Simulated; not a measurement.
# Sr2C2O6, a composed functional: a self-consistent calculation at fixed positions

Program: an electronic-structure code (development build), plane waves with its own PAW datasets. The cell is a known structure type with other elements put in, at an estimated volume, with no exact symmetry. It was generated, and needn't be a real material.

## Input

Lengths are in Å, energies in eV and positions fractional. Keys for the starting density, mixing and convergence are left out.

```yaml
crystal:
  lattice:
    - [5.82043773, 0.00293919, 0.00719973]
    - [0.002449, 4.73108311, 0.04942367]
    - [-1.17679307, 0.03777562, 3.7887839]
  atoms:
    - { symbol: Sr, position: [0.708902, 0.228511, 0.376909] }
    - { symbol: Sr, position: [0.339657, 0.74819, 0.710117] }
    - { symbol: C, position: [0.171369, 0.240073, 0.064249] }
    - { symbol: C, position: [0.8241, 0.738451, 0.922825] }
    - { symbol: O, position: [0.107688, 0.271136, 0.670481] }
    - { symbol: O, position: [0.901992, 0.72904, 0.312074] }
    - { symbol: O, position: [0.340255, 0.476144, 0.16583] }
    - { symbol: O, position: [0.689316, 0.988125, 0.830012] }
    - { symbol: O, position: [0.683008, 0.504914, 0.801994] }
    - { symbol: O, position: [0.295937, 0.032203, 0.155569] }
kpoints:
  mp_grid: { grid: [3, 4, 5], shift: [0.0, 0.5, 0.5] }
magnetization:
  spin_polarized: false
scf:
  occupations: { method: gaussian, width: 0.0201 }
  lower_state_search: "off"
hamiltonian:
  pseudopotentials: { kind: paw }
  xc: { exchange: r2scan, correlation: pbesol }
basis:
  ecutwfc: 500
```

## Result

- Free energy: -11046.2574 eV per cell, -1104.6257 eV per atom (its zero depends on the PAW datasets)
- Energy extrapolated to zero smearing: -11046.2574 eV per cell
- Valence electrons: 64
- k-points at the start of the run: 30
- Spin: not polarised

Electrons near each atom are the smooth valence density's integral over a sphere (radii in Å: Sr 1.40, C 1.06, O 0.95). The spheres may overlap, only waves up to 11 Å⁻¹ are summed, and the values aren't ionic charges.

| Atom | Electrons |
|---|---|
| Sr 1 | 8.47 |
| Sr 2 | 8.42 |
| C 3 | 5.15 |
| C 4 | 4.69 |
| O 5 | 5.77 |
| O 6 | 5.75 |
| O 7 | 5.88 |
| O 8 | 5.97 |
| O 9 | 5.95 |
| O 10 | 6.16 |

Long-wave Fourier components of the smooth valence density, as the integral over the cell of the density times exp(-iG·r), in electrons:

| h k l | d, Å | Re | Im |
|---|---|---|---|
| 1 0 0 | 5.561 | -3.11 | 0.88 |
| 0 1 0 | 4.730 | -0.76 | -1.29 |
| 0 0 1 | 3.790 | 3.66 | 2.17 |
| 1 0 -1 | 3.678 | 0.40 | -1.24 |
| 1 1 0 | 3.616 | -1.48 | -0.86 |
| 1 -1 0 | 3.591 | 2.00 | 1.18 |
| 0 1 1 | 2.988 | -2.20 | 1.23 |
| 0 1 -1 | 2.928 | 3.99 | 2.52 |
| 1 -1 -1 | 2.925 | 16.4 | 1.20 |
| 1 1 -1 | 2.882 | -14.1 | -0.79 |
| 2 0 0 | 2.780 | -16.8 | 1.61 |
| 1 0 1 | 2.773 | -7.29 | -4.44 |
| 2 0 -1 | 2.645 | -16.7 | 2.30 |
| 1 1 1 | 2.412 | 4.17 | 0.35 |

This state isn't known to be the ground state.
